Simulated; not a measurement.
# PrN, r2SCAN: a self-consistent calculation at fixed positions

Program: an electronic-structure code (development build), plane waves with its own PAW datasets. The cell is a known structure type with other elements put in, at an estimated volume. It was generated, and needn't be a real material.

## Input

Lengths are in Å, energies in eV and positions fractional. Keys for the starting density, mixing and convergence are left out.

```yaml
crystal:
  lattice:
    - [0.0, 2.54767, 2.54767]
    - [2.54767, 0.0, 2.54767]
    - [2.54767, 2.54767, 0.0]
  atoms:
    - { symbol: Pr, position: [0.0, 0.0, 0.0] }
    - { symbol: "N", position: [0.5, 0.5, 0.5] }
kpoints:
  mp_grid: { grid: [6, 6, 6], shift: [0.0, 0.0, 0.0] }
magnetization:
  spin_polarized: false
scf:
  occupations: { method: gaussian, width: 0.0578 }
  lower_state_search: standard
hamiltonian:
  pseudopotentials: { kind: paw }
  xc: r2scan
basis:
  ecutwfc: 500
```

## Result

- Free energy: -7335.6674 eV per cell, -3667.8337 eV per atom (its zero depends on the PAW datasets)
- Energy extrapolated to zero smearing: -7335.6653 eV per cell
- Valence electrons: 18
- k-points at the start of the run: 16
- Spin: not polarised

Electrons near each atom are the smooth valence density's integral over a sphere (radii in Å: Pr 1.40, N 1.02). The spheres may overlap, only waves up to 11 Å⁻¹ are summed, and the values aren't ionic charges.

| Atom | Electrons |
|---|---|
| Pr 1 | 10.46 |
| N 2 | 4.79 |

Long-wave Fourier components of the smooth valence density, as its integral over the cell times exp(-iG·r), in electrons:

| h k l | d, Å | Re | Im |
|---|---|---|---|
| 0 0 1 | 2.942 | 1.96 | 0.00 |
| 0 1 0 | 2.942 | 1.96 | 0.00 |
| 1 0 0 | 2.942 | 1.96 | 0.00 |
| 1 1 1 | 2.942 | 1.96 | 0.00 |
| 0 1 1 | 2.548 | 7.21 | 0.00 |
| 1 0 1 | 2.548 | 7.21 | 0.00 |
| 1 1 0 | 2.548 | 7.21 | 0.00 |
| 1 2 1 | 1.802 | 3.21 | 0.00 |
| 2 1 1 | 1.802 | 3.21 | 0.00 |
| 0 1 -1 | 1.802 | 3.21 | 0.00 |
| 1 0 -1 | 1.802 | 3.21 | 0.00 |
| 1 1 2 | 1.802 | 3.21 | 0.00 |
| 1 -1 0 | 1.802 | 3.21 | 0.00 |
| 0 1 2 | 1.536 | -0.43 | 0.00 |

This state isn't known to be the ground state.
